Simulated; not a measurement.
# CsO2, BLYP with spin-orbit coupling: a self-consistent calculation at fixed positions

Program: an electronic-structure code (development build), plane waves with its own PAW datasets. The cell is a known structure type with other elements put in, at an estimated volume. It was generated, and needn't be a real material.

## Input

Lengths are in Å, energies in eV and positions fractional. Keys for the starting density, mixing and convergence are left out.

```yaml
crystal:
  lattice:
    - [0.0, 4.319469, 0.0]
    - [4.319469, 0.0, 0.0]
    - [2.159735, 2.159735, -3.577886]
  atoms:
    - { symbol: Cs, position: [0.0, 0.0, 0.0] }
    - { symbol: O, position: [0.405, 0.405, 0.19] }
    - { symbol: O, position: [0.595, 0.595, 0.81] }
kpoints:
  mp_grid: { grid: [5, 5, 5], shift: [0.0, 0.0, 0.5] }
magnetization:
  noncollinear: true
  spin_orbit: true
scf:
  occupations: { method: fermi_dirac }
hamiltonian:
  pseudopotentials: { kind: paw_fr }
  xc: blyp
basis:
  ecutwfc: 420
```

## Result

- Free energy: -6829.9696 eV per cell, -2276.6565 eV per atom (its zero depends on the PAW datasets)
- Energy extrapolated to zero smearing: -6829.8831 eV per cell
- Valence electrons: 21
- k-points at the start of the run: 18
- Spin: spinor wavefunctions, with every site's spin moment under 0.01 μB

Electrons near each atom are the smooth valence density's integral over a sphere (radii in Å: Cs 1.40, O 0.95). The spheres may overlap, only waves up to 11 Å⁻¹ are summed, and the values aren't ionic charges.

| Atom | Electrons |
|---|---|
| Cs 1 | 6.71 |
| O 2 | 5.69 |
| O 3 | 5.69 |

Long-wave Fourier components of the smooth valence density, as its integral over the cell times exp(-iG·r), in electrons:

| h k l | d, Å | Re | Im |
|---|---|---|---|
| 0 1 1 | 3.698 | -3.77 | 0.00 |
| 1 0 1 | 3.698 | -3.77 | 0.00 |
| 0 1 0 | 3.698 | -3.77 | 0.00 |
| 1 0 0 | 3.698 | -3.77 | 0.00 |
| 0 0 1 | 3.578 | 7.43 | 0.00 |
| 1 1 1 | 3.054 | 11.9 | 0.00 |
| 1 -1 0 | 3.054 | 11.9 | 0.00 |
| 1 1 2 | 2.323 | 3.89 | 0.00 |
| 1 1 0 | 2.323 | 3.89 | 0.00 |
| 1 -1 1 | 2.323 | 3.89 | 0.00 |
| 1 -1 -1 | 2.323 | 3.89 | 0.00 |
| 0 2 1 | 2.160 | 7.30 | 0.00 |
| 2 0 1 | 2.160 | 7.30 | 0.00 |
| 0 1 2 | 2.088 | 2.51 | 0.00 |

A later search on this cell and these settings reached a lower state, so the state above isn't the ground state.
